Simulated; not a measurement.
# Pb2V6, revPBE: a self-consistent calculation at fixed positions

Program: an electronic-structure code (development build), plane waves with its own PAW datasets. The cell is strained, with displaced atoms. It was generated, and needn't be a real material.

## Input

Lengths are in Å, energies in eV and positions fractional. Keys for the starting density, mixing and convergence are left out.

```yaml
crystal:
  lattice:
    - [4.983414, -0.037659, -0.044709]
    - [-0.037659, 5.048689, -0.005483]
    - [-0.044709, -0.005483, 5.008116]
  atoms:
    - { symbol: Pb, position: [0.00381, 0.002098, 0.000484] }
    - { symbol: Pb, position: [0.489325, 0.505598, 0.497811] }
    - { symbol: V, position: [0.251603, 0.997873, 0.518256] }
    - { symbol: V, position: [0.511829, 0.722127, 0.999473] }
    - { symbol: V, position: [0.747659, 0.988111, 0.494434] }
    - { symbol: V, position: [0.490504, 0.254711, 0.000611] }
    - { symbol: V, position: [0.985311, 0.514245, 0.751512] }
    - { symbol: V, position: [0.012792, 0.495055, 0.241797] }
kpoints:
  mp_grid: { grid: [4, 4, 4], shift: [0.5, 0.5, 0.5] }
magnetization:
  spin_polarized: false
scf:
  occupations: { method: fermi_dirac }
  lower_state_search: "off"
hamiltonian:
  pseudopotentials: { kind: paw }
  xc: revpbe
basis:
  ecutwfc: 420
```

## Result

- Free energy: -41325.7533 eV per cell, -5165.7192 eV per atom (its zero depends on the PAW datasets)
- Energy extrapolated to zero smearing: -41325.5899 eV per cell
- Valence electrons: 106
- k-points at the start of the run: 32
- Spin: not polarised

Electrons near each atom are the smooth valence density's integral over a sphere (radii in Å: Pb 1.40, V 1.40). The spheres may overlap, only waves up to 11 Å⁻¹ are summed, and the values aren't ionic charges.

| Atom | Electrons |
|---|---|
| Pb 1 | 12.50 |
| Pb 2 | 12.54 |
| V 3 | 12.29 |
| V 4 | 12.33 |
| V 5 | 12.26 |
| V 6 | 12.30 |
| V 7 | 12.30 |
| V 8 | 12.30 |

Long-wave Fourier components of the smooth valence density, as the integral over the cell of the density times exp(-iG·r), in electrons:

| h k l | d, Å | Re | Im |
|---|---|---|---|
| 0 1 0 | 5.048 | -2.23 | 1.69 |
| 0 0 1 | 5.008 | 0.76 | 0.70 |
| 1 0 0 | 4.982 | -0.29 | -0.70 |
| 1 -1 0 | 3.573 | 2.56 | -0.13 |
| 1 0 -1 | 3.564 | -0.11 | 0.34 |
| 0 1 -1 | 3.559 | -2.41 | -2.27 |
| 0 1 1 | 3.551 | -4.81 | -0.54 |
| 1 1 0 | 3.520 | -1.34 | 0.40 |
| 1 0 1 | 3.501 | -0.64 | 0.52 |
| 1 -1 -1 | 2.924 | -1.57 | -0.97 |
| 1 1 -1 | 2.899 | -0.91 | -0.35 |
| 1 -1 1 | 2.893 | 5.59 | -1.12 |
| 1 1 1 | 2.860 | 2.49 | -0.57 |
| 0 2 0 | 2.524 | 27.0 | -2.21 |

This state isn't known to be the ground state.
